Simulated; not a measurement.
# Ta2O5, a composed functional: a self-consistent calculation at fixed positions

Program: an electronic-structure code (development build), plane waves with its own PAW datasets. The cell is strained, with displaced atoms. It was generated, and needn't be a real material.

## Input

Lengths are in Å, energies in eV and positions fractional. Keys for the starting density, mixing and convergence are left out.

```yaml
crystal:
  lattice:
    - [2.65924602, 2.41660114, 0.00384474]
    - [2.64979283, -2.40608961, 0.032693]
    - [1.81867111, 0.03781474, -5.69490872]
  atoms:
    - { symbol: Ta, position: [0.22388325, 0.21846263, 0.73008995] }
    - { symbol: Ta, position: [0.77213473, 0.7843289, 0.26655961] }
    - { symbol: O, position: [0.34818507, 0.02201868, 0.06585892] }
    - { symbol: O, position: [0.97397569, 0.6526083, 0.92947764] }
    - { symbol: O, position: [0.7717099, 0.4080162, 0.67824759] }
    - { symbol: O, position: [0.58343275, 0.22925814, 0.32243688] }
    - { symbol: O, position: [0.20460838, 0.78979621, 0.50092576] }
kpoints:
  mp_grid: { grid: [5, 5, 3], shift: [0.0, 0.5, 0.0] }
magnetization:
  spin_polarized: false
scf:
  occupations: { method: fermi_dirac }
  lower_state_search: "off"
hamiltonian:
  pseudopotentials: { kind: paw }
  xc: { exchange: { slater: 0.6, b88: 0.4 }, correlation: lda }
basis:
  ecutwfc: 420
```

## Result

- Free energy: -22482.1999 eV per cell, -3211.7428 eV per atom (its zero depends on the PAW datasets)
- Energy extrapolated to zero smearing: -22482.1964 eV per cell
- Valence electrons: 56
- k-points at the start of the run: 38
- Spin: not polarised

Electrons near each atom are the smooth valence density's integral over a sphere (radii in Å: Ta 1.40, O 0.95). The spheres may overlap, only waves up to 11 Å⁻¹ are summed, and the values aren't ionic charges.

| Atom | Electrons |
|---|---|
| Ta 1 | 11.66 |
| Ta 2 | 11.73 |
| O 3 | 5.70 |
| O 4 | 5.70 |
| O 5 | 5.90 |
| O 6 | 5.93 |
| O 7 | 5.75 |

Long-wave Fourier components of the smooth valence density, as its integral over the cell times exp(-iG·r), in electrons:

| h k l | d, Å | Re | Im |
|---|---|---|---|
| 0 0 1 | 5.707 | -2.53 | 0.18 |
| 1 0 0 | 3.494 | 2.04 | -0.58 |
| 0 1 0 | 3.494 | 2.84 | 0.54 |
| 1 0 1 | 3.312 | 11.6 | 6.34 |
| 0 1 1 | 3.280 | 11.6 | -5.64 |
| 0 0 2 | 2.853 | -7.04 | -0.11 |
| 0 1 -1 | 2.749 | -6.26 | 8.11 |
| 1 0 -1 | 2.731 | -6.32 | -7.93 |
| 1 1 1 | 2.624 | -1.55 | -0.11 |
| 1 1 0 | 2.534 | -7.93 | 0.13 |
| 1 0 2 | 2.486 | -1.52 | -7.91 |
| 0 1 2 | 2.459 | -1.94 | 7.60 |
| 1 -1 0 | 2.411 | -1.78 | -14.4 |
| 1 1 2 | 2.258 | -3.15 | -0.15 |

This state isn't known to be the ground state.
